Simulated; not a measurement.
# F6K3Y, a composed functional: a self-consistent calculation at fixed positions

Program: an electronic-structure code (development build), plane waves with its own PAW datasets. The cell is a known structure type with other elements put in, then strained and with its atoms displaced. It was generated, and needn't be a real material.

## Input

Lengths are in Å, energies in eV and positions fractional. Keys for the starting density, mixing and convergence are left out.

```yaml
crystal:
  lattice:
    - [-0.004027, 4.729294, 4.72926]
    - [4.726437, -0.00111, 4.726342]
    - [4.726532, 4.726472, -0.001206]
  atoms:
    - { symbol: F, position: [0.777999, 0.228414, 0.225573] }
    - { symbol: F, position: [0.229726, 0.765856, 0.227729] }
    - { symbol: F, position: [0.236731, 0.768299, 0.771976] }
    - { symbol: F, position: [0.778255, 0.22297, 0.774494] }
    - { symbol: F, position: [0.234287, 0.235663, 0.764979] }
    - { symbol: F, position: [0.766893, 0.779255, 0.229956] }
    - { symbol: K, position: [0.497722, 0.500834, 0.502502] }
    - { symbol: "Y", position: [0.000489, 0.001239, 0.002508] }
    - { symbol: K, position: [0.253314, 0.258345, 0.247422] }
    - { symbol: K, position: [0.757807, 0.747327, 0.749525] }
kpoints:
  mp_grid: { grid: [2, 2, 2], shift: [0, 0, 0] }
magnetization:
  spin_polarized: false
scf:
  occupations: { method: fermi_dirac }
hamiltonian:
  pseudopotentials: { kind: paw }
  xc: { preset: r2scan0, exx: 0.227 }
basis:
  ecutwfc: 500
```

## Result

The hybrid ran on the mesh above. Its free energy and density were then corrected to a 4×4×4 mesh, by adding the change that an r2SCAN run showed between the two meshes.

- Free energy: -13360.3063 eV per cell, -1336.0306 eV per atom (its zero depends on the PAW datasets)
- Valence electrons: 80
- k-points at the start of the run: 8
- Spin: not polarised

Electrons near each atom are the smooth valence density's integral over a sphere (radii in Å: F 0.96, K 1.40, Y 1.40). The spheres may overlap, only waves up to 11 Å⁻¹ are summed, and the values aren't ionic charges.

| Atom | Electrons |
|---|---|
| F 1 | 6.76 |
| F 2 | 6.76 |
| F 3 | 6.75 |
| F 4 | 6.76 |
| F 5 | 6.75 |
| F 6 | 6.76 |
| K 7 | 7.89 |
| Y 8 | 9.06 |
| K 9 | 7.76 |
| K 10 | 7.76 |

Long-wave Fourier components of the smooth valence density, as its integral over the cell times exp(-iG·r), in electrons:

| h k l | d, Å | Re | Im |
|---|---|---|---|
| 1 0 0 | 5.464 | 6.24 | -0.29 |
| 0 0 1 | 5.459 | 6.38 | 0.03 |
| 0 1 0 | 5.459 | 5.72 | -0.02 |
| 1 1 1 | 5.457 | 6.93 | -0.28 |
| 0 1 1 | 4.729 | 14.6 | -0.47 |
| 1 0 1 | 4.728 | 14.7 | 0.25 |
| 1 1 0 | 4.728 | 14.5 | 1.00 |
| 1 0 -1 | 3.345 | 11.3 | 0.37 |
| 1 -1 0 | 3.345 | 11.5 | 1.79 |
| 2 1 1 | 3.344 | 11.5 | -1.19 |
| 0 1 -1 | 3.343 | 11.4 | 0.07 |
| 1 1 2 | 3.342 | 11.6 | -0.69 |
| 1 2 1 | 3.342 | 11.4 | 0.65 |
| 1 -1 -1 | 2.853 | -2.18 | 0.17 |

This state isn't known to be the ground state.
